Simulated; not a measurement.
# TlNi3N, HSE06: a self-consistent calculation at fixed positions

Program: an electronic-structure code (development build), plane waves with its own PAW datasets. The cell is a known structure type with other elements put in, at an estimated volume. It was generated, and needn't be a real material.

## Input

Lengths are in Å, energies in eV and positions fractional. Keys for the starting density, mixing and convergence are left out.

```yaml
crystal:
  lattice:
    - [3.938162, 0.0, 0.0]
    - [0.0, 3.938162, 0.0]
    - [0.0, 0.0, 3.938162]
  atoms:
    - { symbol: Tl, position: [0.0, 0.0, 0.0], spin: 0.0 }
    - { symbol: Ni, position: [0.0, 0.5, 0.5], spin: 2.0 }
    - { symbol: Ni, position: [0.5, 0.0, 0.5], spin: -2.0 }
    - { symbol: Ni, position: [0.5, 0.5, 0.0], spin: 2.0 }
    - { symbol: "N", position: [0.5, 0.5, 0.5], spin: 0.0 }
kpoints:
  mp_grid: { grid: [5, 5, 5], shift: [0, 0, 0] }
magnetization:
  spin_polarized: true
scf:
  occupations: { method: fermi_dirac }
hamiltonian:
  pseudopotentials: { kind: paw }
  xc: hse06
basis:
  ecutwfc: 420
```

## Result

- Free energy: -29344.4866 eV per cell, -5868.8973 eV per atom (its zero depends on the PAW datasets)
- Energy extrapolated to zero smearing: -29344.4663 eV per cell
- Valence electrons: 72
- k-points at the start of the run: 18
- Spin: collinear
- Total spin moment of the cell: about 0.4 μB

Electrons near each atom are the smooth valence density's integral over a sphere (radii in Å: Tl 1.40, Ni 1.38, N 1.02). The spheres may overlap, only waves up to 11 Å⁻¹ are summed, and the values aren't ionic charges. The spin moments are the program's own, from other spheres that don't overlap.

| Atom | Electrons | Spin moment, μB |
|---|---|---|
| Tl 1 | 11.42 | -0.02 |
| Ni 2 | 17.89 | 0.52 |
| Ni 3 | 17.90 | -0.49 |
| Ni 4 | 17.89 | 0.52 |
| N 5 | 5.00 | -0.06 |

Long-wave Fourier components of the smooth valence density, as its integral over the cell times exp(-iG·r), in electrons:

| h k l | d, Å | Re | Im |
|---|---|---|---|
| 0 0 1 | 3.938 | -10.4 | 0.00 |
| 0 1 0 | 3.938 | -10.3 | 0.00 |
| 1 0 0 | 3.938 | -10.4 | 0.00 |
| 0 1 1 | 2.785 | -3.71 | 0.00 |
| 0 1 -1 | 2.785 | -3.71 | 0.00 |
| 1 0 1 | 2.785 | -3.70 | 0.00 |
| 1 0 -1 | 2.785 | -3.70 | 0.00 |
| 1 1 0 | 2.785 | -3.71 | 0.00 |
| 1 -1 0 | 2.785 | -3.71 | 0.00 |
| 1 1 1 | 2.274 | 37.1 | 0.00 |
| 1 1 -1 | 2.274 | 37.1 | 0.00 |
| 1 -1 1 | 2.274 | 37.1 | 0.00 |
| 1 -1 -1 | 2.274 | 37.1 | 0.00 |
| 0 0 2 | 1.969 | 36.9 | 0.00 |

This state isn't known to be the ground state.
